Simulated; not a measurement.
# Ca2Ti2O6, r2SCAN: a self-consistent calculation at fixed positions

Program: an electronic-structure code (development build), plane waves with its own PAW datasets. The cell is a known structure type with other elements put in, at an estimated volume. It was generated, and needn't be a real material.

## Input

Lengths are in Å, energies in eV and positions fractional. Keys for the starting density, mixing and convergence are left out.

```yaml
crystal:
  lattice:
    - [3.81039983, 3.81039983, 0.0]
    - [0.0, 3.81039983, 3.81039983]
    - [3.81039983, 0.0, 3.81039983]
  atoms:
    - { symbol: Ca, position: [0.0, 0.0, 0.0] }
    - { symbol: Ca, position: [0.5, 0.5, 0.5] }
    - { symbol: Ti, position: [0.25, 0.25, 0.25] }
    - { symbol: Ti, position: [0.75, 0.75, 0.75] }
    - { symbol: O, position: [0.0, 0.5, 0.0] }
    - { symbol: O, position: [0.5, 0.0, 0.5] }
    - { symbol: O, position: [0.0, 0.0, 0.5] }
    - { symbol: O, position: [0.5, 0.5, 0.0] }
    - { symbol: O, position: [0.0, 0.5, 0.5] }
    - { symbol: O, position: [0.5, 0.0, 0.0] }
kpoints:
  mp_grid: { grid: [4, 4, 4], shift: [0.0, 0.0, 0.0] }
magnetization:
  spin_polarized: false
scf:
  occupations: { method: fermi_dirac }
hamiltonian:
  pseudopotentials: { kind: paw }
  xc: r2scan
total_charge: -1
basis:
  ecutwfc: 500
```

## Result

- Free energy: -12069.0381 eV per cell, -1206.9038 eV per atom (its zero depends on the PAW datasets)
- Energy extrapolated to zero smearing: -12068.9919 eV per cell
- Valence electrons: 81
- k-points at the start of the run: 8
- Spin: not polarised

Electrons near each atom are the smooth valence density's integral over a sphere (radii in Å: Ca 1.40, Ti 1.40, O 0.95). The spheres may overlap, only waves up to 11 Å⁻¹ are summed, and the values aren't ionic charges.

| Atom | Electrons |
|---|---|
| Ca 1 | 8.41 |
| Ca 2 | 8.41 |
| Ti 3 | 12.70 |
| Ti 4 | 12.70 |
| O 5 | 5.85 |
| O 6 | 5.85 |
| O 7 | 5.85 |
| O 8 | 5.85 |
| O 9 | 5.85 |
| O 10 | 5.85 |

Long-wave Fourier components of the smooth valence density, as its integral over the cell times exp(-iG·r), in electrons:

| h k l | d, Å | Re | Im |
|---|---|---|---|
| 0 1 1 | 3.810 | -14.0 | 0.00 |
| 1 0 1 | 3.810 | -14.0 | 0.00 |
| 1 1 0 | 3.810 | -14.0 | 0.00 |
| 0 1 -1 | 2.694 | 14.9 | 0.00 |
| 1 0 -1 | 2.694 | 14.9 | 0.00 |
| 1 1 2 | 2.694 | 14.9 | 0.00 |
| 1 -1 0 | 2.694 | 14.9 | 0.00 |
| 1 2 1 | 2.694 | 14.9 | 0.00 |
| 2 1 1 | 2.694 | 14.9 | 0.00 |
| 0 0 2 | 2.200 | 18.2 | 0.00 |
| 0 2 0 | 2.200 | 18.2 | 0.00 |
| 2 0 0 | 2.200 | 18.2 | 0.00 |
| 2 2 2 | 2.200 | 18.2 | 0.00 |
| 0 2 2 | 1.905 | 32.8 | 0.00 |

This state isn't known to be the ground state.
